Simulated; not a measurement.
# CrO2H, a composed functional: a self-consistent calculation at fixed positions

Program: an electronic-structure code (development build), plane waves with its own PAW datasets. The cell is strained, with displaced atoms. It was generated, and needn't be a real material.

## Input

Lengths are in Å, energies in eV and positions fractional. Keys for the starting density, mixing and convergence are left out.

```yaml
crystal:
  lattice:
    - [2.986707, 0.081982, -0.007233]
    - [-1.422355, 2.564684, 0.043111]
    - [-0.05822, -1.668466, 4.538944]
  atoms:
    - { symbol: Cr, position: [0.981887, 0.996868, 0.987448], spin: 3.0 }
    - { symbol: O, position: [0.614852, 0.202946, 0.794808] }
    - { symbol: O, position: [0.414416, 0.783236, 0.234675] }
    - { symbol: H, position: [0.523474, 0.987439, 0.47179] }
kpoints:
  mp_grid: { grid: [4, 4, 2], shift: [0, 0, 0] }
magnetization:
  spin_polarized: true
scf:
  occupations: { method: fermi_dirac }
hamiltonian:
  pseudopotentials: { kind: paw }
  xc:
    exchange: pbe
    correlation: pbe
    exx: { coeff: 0.151, omega: 0.211 }
basis:
  ecutwfc: 420
```

## Result

The hybrid ran on the mesh above. Its free energy and density were then corrected to a 7×7×4 mesh, by adding the change that a PBE run showed between the two meshes.

- Free energy: -4529.3208 eV per cell, -1132.3302 eV per atom (its zero depends on the PAW datasets)
- Valence electrons: 27
- k-points at the start of the run: 20
- Spin: collinear
- Total spin moment of the cell: about 3.0 μB

Electrons near each atom are the smooth valence density's integral over a sphere (radii in Å: Cr 1.40, O 0.95, H 0.66). The spheres may overlap, only waves up to 11 Å⁻¹ are summed, and the values aren't ionic charges. The spin moments are the program's own, from other spheres that don't overlap.

| Atom | Electrons | Spin moment, μB |
|---|---|---|
| Cr 1 | 14.11 | 2.30 |
| O 2 | 5.83 | 0.01 |
| O 3 | 5.85 | 0.00 |
| H 4 | 0.81 | 0.01 |

Long-wave Fourier components of the smooth valence density, as the integral over the cell of the density times exp(-iG·r), in electrons:

| h k l | d, Å | Re | Im |
|---|---|---|---|
| 0 0 1 | 4.564 | 12.6 | 0.57 |
| 1 0 0 | 2.608 | 1.38 | 1.65 |
| 0 1 -1 | 2.542 | 0.69 | -1.45 |
| 1 -1 0 | 2.496 | 1.71 | 1.66 |
| 1 0 -1 | 2.464 | 11.8 | 0.18 |
| 0 1 0 | 2.457 | 10.4 | 0.26 |
| 1 -1 1 | 2.357 | 11.5 | 0.48 |
| 0 0 2 | 2.282 | 1.23 | 2.55 |
| 1 0 1 | 2.107 | 2.52 | 2.27 |
| 1 -1 -1 | 2.054 | 2.29 | 0.19 |
| 0 1 -2 | 2.042 | 3.44 | -1.87 |
| 0 1 1 | 1.915 | 11.7 | 0.25 |
| 1 0 -2 | 1.895 | 11.4 | 0.37 |
| 1 -1 2 | 1.840 | 10.4 | -0.18 |

This state isn't known to be the ground state. The atoms' spin moments are those before the correction to the finer mesh. A hybrid can settle in a wrong state on a partly filled d or f shell, so these values are doubtful.
